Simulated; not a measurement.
# LaRh3B2, HSE06: a self-consistent calculation at fixed positions

Program: an electronic-structure code (development build), plane waves with its own PAW datasets. The cell is a known structure type with other elements put in, at an estimated volume. It was generated, and needn't be a real material.

## Input

Lengths are in Å, energies in eV and positions fractional. Keys for the starting density, mixing and convergence are left out.

```yaml
crystal:
  lattice:
    - [2.784063, 4.80638, 0.0]
    - [2.784063, -4.80638, 0.0]
    - [0.019662, 0.0, -3.218394]
  atoms:
    - { symbol: La, position: [0.0, 0.0, 0.0] }
    - { symbol: Rh, position: [0.5, 0.5, 0.5] }
    - { symbol: Rh, position: [0.5, 0.0, 0.5] }
    - { symbol: Rh, position: [0.0, 0.5, 0.5] }
    - { symbol: B, position: [0.336, 0.664, 0.0] }
    - { symbol: B, position: [0.664, 0.336, 0.0] }
kpoints:
  mp_grid: { grid: [2, 2, 4], shift: [0, 0, 0] }
magnetization:
  spin_polarized: false
scf:
  occupations: { method: fermi_dirac }
hamiltonian:
  pseudopotentials: { kind: paw }
  xc: hse06
basis:
  ecutwfc: 420
```

## Result

The hybrid ran on the mesh above. Its free energy and density were then corrected to a 4×4×6 mesh, by adding the change that a PBE run showed between the two meshes.

- Free energy: -25785.4720 eV per cell, -4297.5787 eV per atom (its zero depends on the PAW datasets)
- Valence electrons: 68
- k-points at the start of the run: 9
- Spin: not polarised

Electrons near each atom are the smooth valence density's integral over a sphere (radii in Å: La 1.40, Rh 1.40, B 1.15). The spheres may overlap, only waves up to 11 Å⁻¹ are summed, and the values aren't ionic charges.

| Atom | Electrons |
|---|---|
| La 1 | 8.22 |
| Rh 2 | 16.54 |
| Rh 3 | 16.50 |
| Rh 4 | 16.50 |
| B 5 | 2.77 |
| B 6 | 2.77 |

Long-wave Fourier components of the smooth valence density, as its integral over the cell times exp(-iG·r), in electrons:

| h k l | d, Å | Re | Im |
|---|---|---|---|
| 0 1 0 | 4.818 | -9.26 | 0.00 |
| 1 0 0 | 4.818 | -9.26 | 0.00 |
| 1 -1 0 | 4.806 | -9.07 | 0.00 |
| 0 0 1 | 3.218 | -26.5 | 0.00 |
| 1 1 0 | 2.784 | -4.54 | 0.00 |
| 1 -2 0 | 2.777 | -4.52 | 0.00 |
| 2 -1 0 | 2.777 | -4.52 | 0.00 |
| 0 1 1 | 2.683 | 11.8 | 0.00 |
| 1 0 1 | 2.683 | 11.8 | 0.00 |
| 1 -1 1 | 2.674 | 11.8 | 0.00 |
| 1 -1 -1 | 2.674 | 11.8 | 0.00 |
| 0 1 -1 | 2.670 | 11.7 | 0.00 |
| 1 0 -1 | 2.670 | 11.7 | 0.00 |
| 0 2 0 | 2.409 | 27.4 | 0.00 |

This state isn't known to be the ground state.
